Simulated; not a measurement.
# S2Sn2, PBEsol: a self-consistent calculation at fixed positions

Program: an electronic-structure code (development build), plane waves with its own PAW datasets. The cell is strained, with displaced atoms. It was generated, and needn't be a real material.

## Input

Lengths are in Å, energies in eV and positions fractional. Keys for the starting density, mixing and convergence are left out.

```yaml
crystal:
  lattice:
    - [-2.827061, 5.595221, 2.7757]
    - [2.785133, -0.116092, 2.965956]
    - [2.664795, 2.714354, 0.004247]
  atoms:
    - { symbol: S, position: [0.995675, 0.965528, 0.006769] }
    - { symbol: S, position: [0.493569, 0.510692, 0.994256] }
    - { symbol: Sn, position: [0.254745, 0.76468, 0.491889] }
    - { symbol: Sn, position: [0.75056, 0.251855, 0.520925] }
kpoints:
  mp_grid: { grid: [3, 5, 6], shift: [0.0, 0.0, 0.0] }
magnetization:
  spin_polarized: false
scf:
  occupations: { method: fermi_dirac }
  lower_state_search: "off"
hamiltonian:
  pseudopotentials: { kind: paw }
  xc: pbesol
basis:
  ecutwfc: 420
```

## Result

- Free energy: -13670.9110 eV per cell, -3417.7278 eV per atom (its zero depends on the PAW datasets)
- Energy extrapolated to zero smearing: -13670.9033 eV per cell
- Valence electrons: 40
- k-points at the start of the run: 46
- Spin: not polarised

Electrons near each atom are the smooth valence density's integral over a sphere (radii in Å: S 1.32, Sn 1.40). The spheres may overlap, only waves up to 11 Å⁻¹ are summed, and the values aren't ionic charges.

| Atom | Electrons |
|---|---|
| S 1 | 5.30 |
| S 2 | 5.30 |
| Sn 3 | 12.15 |
| Sn 4 | 12.12 |

Long-wave Fourier components of the smooth valence density, as its integral over the cell times exp(-iG·r), in electrons:

| h k l | d, Å | Re | Im |
|---|---|---|---|
| 1 0 0 | 6.456 | -0.31 | -0.06 |
| 0 1 0 | 3.561 | 0.67 | 0.91 |
| 1 -1 0 | 3.372 | -11.6 | -0.87 |
| 1 0 1 | 3.332 | -1.35 | -0.21 |
| 0 1 1 | 3.294 | 0.83 | 0.54 |
| 2 0 0 | 3.228 | -11.3 | 0.96 |
| 1 1 1 | 3.189 | -11.2 | 2.43 |
| 0 0 1 | 3.181 | -11.2 | 0.66 |
| 1 1 0 | 2.914 | 20.7 | -0.52 |
| 2 0 1 | 2.781 | 19.7 | -0.79 |
| 1 -1 -1 | 2.732 | 19.2 | 0.93 |
| 2 -1 0 | 2.626 | -0.20 | -0.62 |
| 2 1 1 | 2.561 | -0.39 | 0.37 |
| 1 0 -1 | 2.535 | 1.44 | 0.15 |

This state isn't known to be the ground state.
